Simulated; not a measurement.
# Tb2As4Cu2, PBE +U: a self-consistent calculation at fixed positions

Program: an electronic-structure code (development build), plane waves with its own PAW datasets. The cell matches entry 8100825 of the Crystallography Open Database, at 0.995 times its volume per atom.

## Input

Lengths are in Å, energies in eV and positions fractional. Keys for the starting density, mixing and convergence are left out.

```yaml
crystal:
  lattice:
    - [3.89415568, 0.0, 0.0]
    - [0.0, 3.89415568, 0.0]
    - [0.0, 0.0, 9.88362867]
  atoms:
    - { symbol: Tb, position: [0.25, 0.25, 0.23803], spin: 6.0 }
    - { symbol: Tb, position: [0.75, 0.75, 0.76197], spin: -6.0 }
    - { symbol: As, position: [0.75, 0.25, 0.0] }
    - { symbol: As, position: [0.25, 0.75, 0.0] }
    - { symbol: As, position: [0.75, 0.75, 0.34006] }
    - { symbol: As, position: [0.25, 0.25, 0.65994] }
    - { symbol: Cu, position: [0.75, 0.25, 0.5], spin: 1.0 }
    - { symbol: Cu, position: [0.25, 0.75, 0.5], spin: -1.0 }
kpoints:
  mp_grid: { grid: [5, 5, 2], shift: [0.5, 0.5, 0.0] }
magnetization:
  spin_polarized: true
scf:
  occupations: { method: gaussian, width: 0.1863 }
hamiltonian:
  pseudopotentials: { kind: paw }
  xc: pbe
  hubbard:
    projectors: all-electron-ortho-atomic
    sites:
      - { species: Cu, l: d, u_eff: 5.93 }
      - { species: Tb, l: f, u_eff: 6.34 }
basis:
  ecutwfc: 420
```

## Result

- Free energy: -52566.8028 eV per cell, -6570.8504 eV per atom (its zero depends on the PAW datasets)
- Energy extrapolated to zero smearing: -52566.7775 eV per cell
- Valence electrons: 136
- k-points at the start of the run: 26 (the crystal's symmetry wasn't imposed)
- Spin: collinear
- Total spin moment of the cell: about 0.0 μB

Electrons near each atom are the smooth valence density's integral over a sphere (radii in Å: Tb 1.40, As 1.40, Cu 1.40). The spheres may overlap, only waves up to 11 Å⁻¹ are summed, and the values aren't ionic charges. The spin moments are the program's own, from other spheres that don't overlap.

| Atom | Electrons | Spin moment, μB |
|---|---|---|
| Tb 1 | 16.71 | 6.04 |
| Tb 2 | 16.71 | -6.04 |
| As 3 | 14.05 | 0.00 |
| As 4 | 14.05 | 0.00 |
| As 5 | 14.33 | -0.02 |
| As 6 | 14.33 | 0.02 |
| Cu 7 | 18.74 | 0.00 |
| Cu 8 | 18.74 | 0.00 |

Long-wave Fourier components of the smooth valence density, as its integral over the cell times exp(-iG·r), in electrons:

| h k l | d, Å | Re | Im |
|---|---|---|---|
| 0 0 1 | 9.884 | -21.0 | 0.00 |
| 0 0 2 | 4.942 | 18.5 | 0.00 |
| 0 1 1 | 3.623 | -6.99 | 0.00 |
| 0 1 -1 | 3.623 | 6.99 | 0.00 |
| 1 0 1 | 3.623 | -6.99 | 0.00 |
| 1 0 -1 | 3.623 | 6.99 | 0.00 |
| 0 0 3 | 3.295 | 6.46 | 0.00 |
| 0 1 2 | 3.059 | -22.0 | 0.00 |
| 0 1 -2 | 3.059 | 22.0 | 0.00 |
| 1 0 2 | 3.059 | -22.0 | 0.00 |
| 1 0 -2 | 3.059 | 22.0 | 0.00 |
| 1 1 0 | 2.754 | 6.76 | 0.00 |
| 1 -1 0 | 2.754 | -6.78 | 0.00 |
| 1 1 1 | 2.653 | -0.75 | 0.00 |

This state isn't known to be the ground state. An open f shell has many self-consistent states, and a run often ends in a higher one.
